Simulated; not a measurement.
# O2LiCr, r2SCAN with spin-orbit coupling: a self-consistent calculation at fixed positions

Program: an electronic-structure code (development build), plane waves with its own PAW datasets. The cell is strained, with displaced atoms. It was generated, and needn't be a real material.

## Input

Lengths are in Å, energies in eV and positions fractional. Keys for the starting density, mixing and convergence are left out.

```yaml
crystal:
  lattice:
    - [2.890601, -0.026722, -0.004013]
    - [-1.468443, 2.502799, 0.006478]
    - [0.008773, -1.65106, 4.841338]
  atoms:
    - { symbol: O, position: [0.260976, 0.487325, 0.775675] }
    - { symbol: O, position: [0.771633, 0.491768, 0.26669] }
    - { symbol: Li, position: [0.020959, 0.986393, 0.993242] }
    - { symbol: Cr, position: [0.506912, 0.002201, 0.480054], spin: 3, spin_axis: [0.99996, -0.00924, -0.00139] }
kpoints:
  mp_grid: { grid: [7, 7, 4], shift: [0.5, 0.5, 0.0] }
magnetization:
  noncollinear: true
  spin_orbit: true
scf:
  occupations: { method: fermi_dirac, width: 0.0113 }
hamiltonian:
  pseudopotentials: { kind: paw_fr }
  xc: r2scan
basis:
  ecutwfc: 500
```

## Result

- Free energy: -4727.5694 eV per cell, -1181.8923 eV per atom (its zero depends on the PAW datasets)
- Energy extrapolated to zero smearing: -4727.5694 eV per cell
- Valence electrons: 29
- k-points at the start of the run: 196
- Spin: spinor wavefunctions
- Total spin moment of the cell: about (3.0, 0.0, 0.0) μB

Electrons near each atom are the smooth valence density's integral over a sphere (radii in Å: O 0.95, Li 1.40, Cr 1.40). The spheres may overlap, only waves up to 11 Å⁻¹ are summed, and the values aren't ionic charges. The spin moments are the program's own, under a smooth weight round each atom that overlaps its neighbours', so an atom can show some of a neighbour's spin and they needn't add up to the total.

| Atom | Electrons | Spin moment (x, y, z), μB |
|---|---|---|
| O 1 | 5.69 | 0.19, 0.00, 0.00 |
| O 2 | 5.82 | 0.46, 0.00, 0.00 |
| Li 3 | 3.80 | 0.02, 0.00, 0.00 |
| Cr 4 | 13.87 | 2.61, -0.02, 0.00 |

Long-wave Fourier components of the smooth valence density, as the integral over the cell of the density times exp(-iG·r), in electrons:

| h k l | d, Å | Re | Im |
|---|---|---|---|
| 0 0 1 | 4.844 | -8.80 | -1.30 |
| 1 -1 0 | 2.485 | -6.62 | -0.12 |
| 0 1 -1 | 2.452 | -6.59 | 1.10 |
| 1 0 0 | 2.444 | -6.08 | 0.12 |
| 0 0 2 | 2.422 | 2.05 | 4.18 |
| 1 -1 1 | 2.378 | 2.28 | 2.71 |
| 0 1 0 | 2.357 | 2.03 | -0.46 |
| 1 0 -1 | 2.347 | 1.90 | -1.83 |
| 1 -1 -1 | 2.075 | 14.7 | -1.70 |
| 0 1 -2 | 2.050 | 14.0 | 0.25 |
| 1 0 1 | 2.048 | 14.4 | -1.03 |
| 1 -1 2 | 1.900 | -4.85 | -1.48 |
| 0 1 1 | 1.894 | -4.86 | -0.47 |
| 1 0 -2 | 1.887 | -5.04 | 1.40 |

This state isn't known to be the ground state.
